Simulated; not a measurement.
# Ni2Sb2Fe2, r2SCAN: a self-consistent calculation at fixed positions

Program: an electronic-structure code (development build), plane waves with its own PAW datasets. The cell is a known structure type with other elements put in, at an estimated volume. It was generated, and needn't be a real material.

## Input

Lengths are in Å, energies in eV and positions fractional. Keys for the starting density, mixing and convergence are left out.

```yaml
crystal:
  lattice:
    - [0.0, 3.032854, 3.032854]
    - [3.032854, 0.0, 3.032854]
    - [6.065708, 6.065708, 0.0]
  atoms:
    - { symbol: Ni, position: [0.5, 0.5, 0.25] }
    - { symbol: Ni, position: [0.5, 0.5, 0.75] }
    - { symbol: Sb, position: [0.0, 0.0, 0.0] }
    - { symbol: Sb, position: [0.0, 0.0, 0.5] }
    - { symbol: Fe, position: [0.25, 0.25, 0.125] }
    - { symbol: Fe, position: [0.25, 0.25, 0.625] }
kpoints:
  mp_grid: { grid: [5, 5, 3], shift: [0.0, 0.0, 0.0] }
magnetization:
  spin_polarized: true
  magnetic_field: 156.1
scf:
  occupations: { method: fermi_dirac }
hamiltonian:
  pseudopotentials: { kind: paw }
  xc: r2scan
basis:
  ecutwfc: 500
```

## Result

- Free energy: -33659.2591 eV per cell, -5609.8765 eV per atom (its zero depends on the PAW datasets)
- Energy extrapolated to zero smearing: -33659.1777 eV per cell
- Valence electrons: 98
- k-points at the start of the run: 24
- Spin: collinear
- Total spin moment of the cell: about 7.1 μB

Electrons near each atom are the smooth valence density's integral over a sphere (radii in Å: Ni 1.38, Sb 1.40, Fe 1.40). The spheres may overlap, only waves up to 11 Å⁻¹ are summed, and the values aren't ionic charges. The spin moments are the program's own, from other spheres that don't overlap.

| Atom | Electrons | Spin moment, μB |
|---|---|---|
| Ni 1 | 17.36 | 0.72 |
| Ni 2 | 17.36 | 0.72 |
| Sb 3 | 13.20 | -0.03 |
| Sb 4 | 13.20 | -0.03 |
| Fe 5 | 15.62 | 2.90 |
| Fe 6 | 15.62 | 2.90 |

Long-wave Fourier components of the smooth valence density, as the integral over the cell of the density times exp(-iG·r), in electrons:

| h k l | d, Å | Re | Im |
|---|---|---|---|
| 0 0 2 | 3.502 | -9.16 | -24.6 |
| 0 1 0 | 3.502 | -9.18 | -24.6 |
| 1 0 0 | 3.502 | -9.18 | -24.6 |
| 1 1 2 | 3.502 | -9.17 | 24.6 |
| 0 1 2 | 3.033 | 22.3 | 0.00 |
| 1 0 2 | 3.033 | 22.3 | 0.00 |
| 1 1 0 | 3.033 | 22.3 | 0.00 |
| 0 1 -2 | 2.145 | 52.8 | 0.00 |
| 1 0 -2 | 2.145 | 52.8 | 0.00 |
| 1 1 4 | 2.145 | 52.8 | 0.00 |
| 1 2 2 | 2.145 | 52.8 | 0.00 |
| 1 -1 0 | 2.145 | 52.7 | 0.00 |
| 2 1 2 | 2.145 | 52.8 | 0.00 |
| 0 1 4 | 1.829 | -9.02 | 15.2 |

This state isn't known to be the ground state.
